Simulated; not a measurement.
# Pb2Pt4O8, r2SCAN: a self-consistent calculation at fixed positions

Program: an electronic-structure code (development build), plane waves with its own PAW datasets. The cell is strained, with displaced atoms. It was generated, and needn't be a real material.

## Input

Lengths are in Å, energies in eV and positions fractional. Keys for the starting density, mixing and convergence are left out.

```yaml
crystal:
  lattice:
    - [6.348152, -0.043589, -0.05906]
    - [-2.98638, 6.279514, 0.123025]
    - [-1.893602, -1.58309, 5.052318]
  atoms:
    - { symbol: Pb, position: [0.726978, 0.820912, 0.113167] }
    - { symbol: Pb, position: [0.254792, 0.126595, 0.858544] }
    - { symbol: Pt, position: [0.972537, 0.498886, 0.509932] }
    - { symbol: Pt, position: [0.5163, 0.006977, 0.494072] }
    - { symbol: Pt, position: [0.019533, 0.505831, 0.003885] }
    - { symbol: Pt, position: [0.48115, 0.46679, 0.48202] }
    - { symbol: O, position: [0.6149, 0.3121, 0.354535] }
    - { symbol: O, position: [0.423506, 0.755951, 0.654961] }
    - { symbol: O, position: [0.31725, 0.489798, 0.134329] }
    - { symbol: O, position: [0.659774, 0.499573, 0.862525] }
    - { symbol: O, position: [0.135826, 0.855005, 0.142781] }
    - { symbol: O, position: [0.84103, 0.12169, 0.817922] }
    - { symbol: O, position: [0.141737, 0.266154, 0.502949] }
    - { symbol: O, position: [0.872237, 0.735786, 0.513885] }
kpoints:
  mp_grid: { grid: [4, 3, 4], shift: [0.0, 0.0, 0.5] }
magnetization:
  spin_polarized: false
scf:
  occupations: { method: gaussian, width: 0.1843 }
  lower_state_search: "off"
hamiltonian:
  pseudopotentials: { kind: paw }
  xc: r2scan
basis:
  ecutwfc: 500
```

## Result

- Free energy: -78524.3294 eV per cell, -5608.8807 eV per atom (its zero depends on the PAW datasets)
- Energy extrapolated to zero smearing: -78524.2897 eV per cell
- Valence electrons: 148
- k-points at the start of the run: 24
- Spin: not polarised

Electrons near each atom are the smooth valence density's integral over a sphere (radii in Å: Pb 1.40, Pt 1.40, O 0.95). The spheres may overlap, only waves up to 11 Å⁻¹ are summed, and the values aren't ionic charges.

| Atom | Electrons |
|---|---|
| Pb 1 | 11.83 |
| Pb 2 | 11.79 |
| Pt 3 | 17.12 |
| Pt 4 | 16.99 |
| Pt 5 | 17.11 |
| Pt 6 | 17.46 |
| O 7 | 5.83 |
| O 8 | 5.57 |
| O 9 | 5.82 |
| O 10 | 5.68 |
| O 11 | 5.54 |
| O 12 | 5.56 |
| O 13 | 5.57 |
| O 14 | 5.60 |

Long-wave Fourier components of the smooth valence density, as the integral over the cell of the density times exp(-iG·r), in electrons:

| h k l | d, Å | Re | Im |
|---|---|---|---|
| 0 1 0 | 5.995 | -24.2 | -0.61 |
| 1 -1 0 | 5.504 | -6.80 | -3.94 |
| 1 0 0 | 5.163 | -2.22 | 1.26 |
| 0 0 1 | 5.058 | -18.7 | 1.30 |
| 1 0 -1 | 4.779 | 20.5 | -6.47 |
| 0 1 -1 | 4.567 | -3.11 | 1.70 |
| 1 -1 -1 | 4.143 | 8.13 | 5.05 |
| 1 -2 0 | 3.447 | 4.11 | 4.27 |
| 1 1 -1 | 3.431 | -14.9 | 0.26 |
| 0 1 1 | 3.412 | 12.2 | 11.0 |
| 1 -1 1 | 3.411 | 6.41 | 1.25 |
| 1 1 0 | 3.200 | -24.6 | 2.06 |
| 2 -1 -1 | 3.077 | -24.8 | 10.8 |
| 1 0 1 | 3.023 | 21.2 | -1.58 |

This state isn't known to be the ground state.
